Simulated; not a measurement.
# Mo4Rh12, a composed functional: a self-consistent calculation at fixed positions

Program: an electronic-structure code (development build), plane waves with its own PAW datasets. The cell is a slab in vacuum. It was generated, and needn't be a real material.

## Input

Lengths are in Å, energies in eV and positions fractional. Keys for the starting density, mixing and convergence are left out.

```yaml
crystal:
  lattice:
    - [4.271321, 0.0, 0.0]
    - [-0.311485, 5.414876, 0.0]
    - [0.0, 0.0, 21.214763]
  atoms:
    - { symbol: Mo, position: [0.208268, 0.772448, 0.192801] }
    - { symbol: Mo, position: [0.157034, 0.320255, 0.4209] }
    - { symbol: Mo, position: [0.728757, 0.757963, 0.038024] }
    - { symbol: Mo, position: [0.692122, 0.296627, 0.269687] }
    - { symbol: Rh, position: [0.234306, 0.017448, 0.075987] }
    - { symbol: Rh, position: [0.179316, 0.546506, 0.305301] }
    - { symbol: Rh, position: [0.748924, 0.257149, 0.038255] }
    - { symbol: Rh, position: [0.69067, 0.792904, 0.270865] }
    - { symbol: Rh, position: [0.227538, 0.519603, 0.077981] }
    - { symbol: Rh, position: [0.195127, 0.044685, 0.303958] }
    - { symbol: Rh, position: [0.720819, 0.531814, 0.151609] }
    - { symbol: Rh, position: [0.658095, 0.061665, 0.38265] }
    - { symbol: Rh, position: [0.210017, 0.287359, 0.193192] }
    - { symbol: Rh, position: [0.15816, 0.822184, 0.424276] }
    - { symbol: Rh, position: [0.715469, 0.018646, 0.154609] }
    - { symbol: Rh, position: [0.667588, 0.568239, 0.382351] }
kpoints:
  mp_grid: { grid: [4, 4, 1], shift: [0.0, 0.5, 0.0] }
magnetization:
  spin_polarized: false
scf:
  occupations: { method: fermi_dirac }
  lower_state_search: "off"
hamiltonian:
  pseudopotentials: { kind: paw }
  xc: { exchange: b88, correlation: vwn5 }
basis:
  ecutwfc: 420
```

## Result

- Free energy: -97719.6830 eV per cell, -6107.4802 eV per atom (its zero depends on the PAW datasets)
- Energy extrapolated to zero smearing: -97719.3741 eV per cell
- Valence electrons: 260
- k-points at the start of the run: 8
- Spin: not polarised

Electrons near each atom are the smooth valence density's integral over a sphere (radii in Å: Mo 1.40, Rh 1.40). The spheres may overlap, only waves up to 11 Å⁻¹ are summed, and the values aren't ionic charges.

| Atom | Electrons |
|---|---|
| Mo 1 | 12.82 |
| Mo 2 | 12.53 |
| Mo 3 | 12.56 |
| Mo 4 | 12.82 |
| Rh 5 | 16.40 |
| Rh 6 | 16.61 |
| Rh 7 | 16.27 |
| Rh 8 | 16.60 |
| Rh 9 | 16.46 |
| Rh 10 | 16.57 |
| Rh 11 | 16.57 |
| Rh 12 | 16.44 |
| Rh 13 | 16.56 |
| Rh 14 | 16.23 |
| Rh 15 | 16.50 |
| Rh 16 | 16.44 |

Long-wave Fourier components of the smooth valence density, as its integral over the cell times exp(-iG·r), in electrons:

| h k l | d, Å | Re | Im |
|---|---|---|---|
| 0 0 1 | 21.215 | 22.3 | -178 |
| 0 0 2 | 10.607 | -22.9 | -5.50 |
| 0 0 3 | 7.072 | 22.6 | -54.4 |
| 0 1 0 | 5.415 | 0.78 | 1.95 |
| 0 0 4 | 5.304 | -23.7 | -15.5 |
| 0 1 1 | 5.247 | -0.06 | -6.83 |
| 0 1 -1 | 5.247 | -4.64 | -7.05 |
| 0 1 2 | 4.823 | -4.26 | 0.87 |
| 0 1 -2 | 4.823 | 7.08 | -4.64 |
| 0 1 3 | 4.299 | 1.55 | -1.13 |
| 0 1 -3 | 4.299 | 0.90 | 0.64 |
| 1 0 0 | 4.264 | 3.11 | 0.75 |
| 0 0 5 | 4.243 | 14.1 | -24.4 |
| 1 0 1 | 4.181 | -4.70 | 11.7 |

This state isn't known to be the ground state.
